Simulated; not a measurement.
# Sc4Ga4, PBE: a self-consistent calculation at fixed positions

Program: an electronic-structure code (development build), plane waves with its own PAW datasets. The cell is strained, with displaced atoms. It was generated, and needn't be a real material.

## Input

Lengths are in Å, energies in eV and positions fractional. Keys for the starting density, mixing and convergence are left out.

```yaml
crystal:
  lattice:
    - [3.989947, -0.017694, 0.028661]
    - [1.989666, -5.276737, -3.895272]
    - [-2.045177, 5.226082, -3.857574]
  atoms:
    - { symbol: Sc, position: [0.131027, 0.742783, 0.992246] }
    - { symbol: Sc, position: [0.15101, 0.22623, 0.51053] }
    - { symbol: Sc, position: [0.872369, 0.7728, 0.492953] }
    - { symbol: Sc, position: [0.857914, 0.255644, 0.975198] }
    - { symbol: Ga, position: [0.430591, 0.47344, 0.308507] }
    - { symbol: Ga, position: [0.435662, 0.973336, 0.795586] }
    - { symbol: Ga, position: [0.570607, 0.029873, 0.192486] }
    - { symbol: Ga, position: [0.594559, 0.541281, 0.693301] }
kpoints:
  mp_grid: { grid: [5, 3, 3], shift: [0.0, 0.0, 0.5] }
magnetization:
  spin_polarized: false
scf:
  occupations: { method: fermi_dirac, width: 0.0216 }
  lower_state_search: "off"
hamiltonian:
  pseudopotentials: { kind: paw }
  xc: pbe
basis:
  ecutwfc: 420
```

## Result

- Free energy: -23679.7474 eV per cell, -2959.9684 eV per atom (its zero depends on the PAW datasets)
- Energy extrapolated to zero smearing: -23679.7436 eV per cell
- Valence electrons: 96
- k-points at the start of the run: 23
- Spin: not polarised

Electrons near each atom are the smooth valence density's integral over a sphere (radii in Å: Sc 1.40, Ga 1.40). The spheres may overlap, only waves up to 11 Å⁻¹ are summed, and the values aren't ionic charges.

| Atom | Electrons |
|---|---|
| Sc 1 | 9.47 |
| Sc 2 | 9.42 |
| Sc 3 | 9.45 |
| Sc 4 | 9.46 |
| Ga 5 | 12.18 |
| Ga 6 | 12.34 |
| Ga 7 | 12.22 |
| Ga 8 | 12.27 |

Long-wave Fourier components of the smooth valence density, as its integral over the cell times exp(-iG·r), in electrons:

| h k l | d, Å | Re | Im |
|---|---|---|---|
| 0 1 0 | 6.272 | 2.18 | 0.85 |
| 0 0 1 | 6.195 | -0.94 | 2.47 |
| 0 1 -1 | 5.242 | 18.1 | -0.91 |
| 0 1 1 | 3.876 | 4.93 | -0.04 |
| 1 1 -1 | 3.740 | -14.5 | 2.05 |
| 1 0 0 | 3.718 | -16.8 | 1.41 |
| 1 0 -1 | 3.568 | 1.92 | -0.41 |
| 1 1 0 | 3.527 | -0.75 | -0.27 |
| 0 2 -1 | 3.201 | -2.13 | 1.88 |
| 0 1 -2 | 3.171 | -0.15 | 1.16 |
| 0 2 0 | 3.136 | 9.08 | -2.15 |
| 0 0 2 | 3.097 | -3.38 | 1.38 |
| 1 1 -2 | 2.952 | 4.37 | -1.31 |
| 1 -1 0 | 2.947 | 0.57 | -1.50 |

This state isn't known to be the ground state.
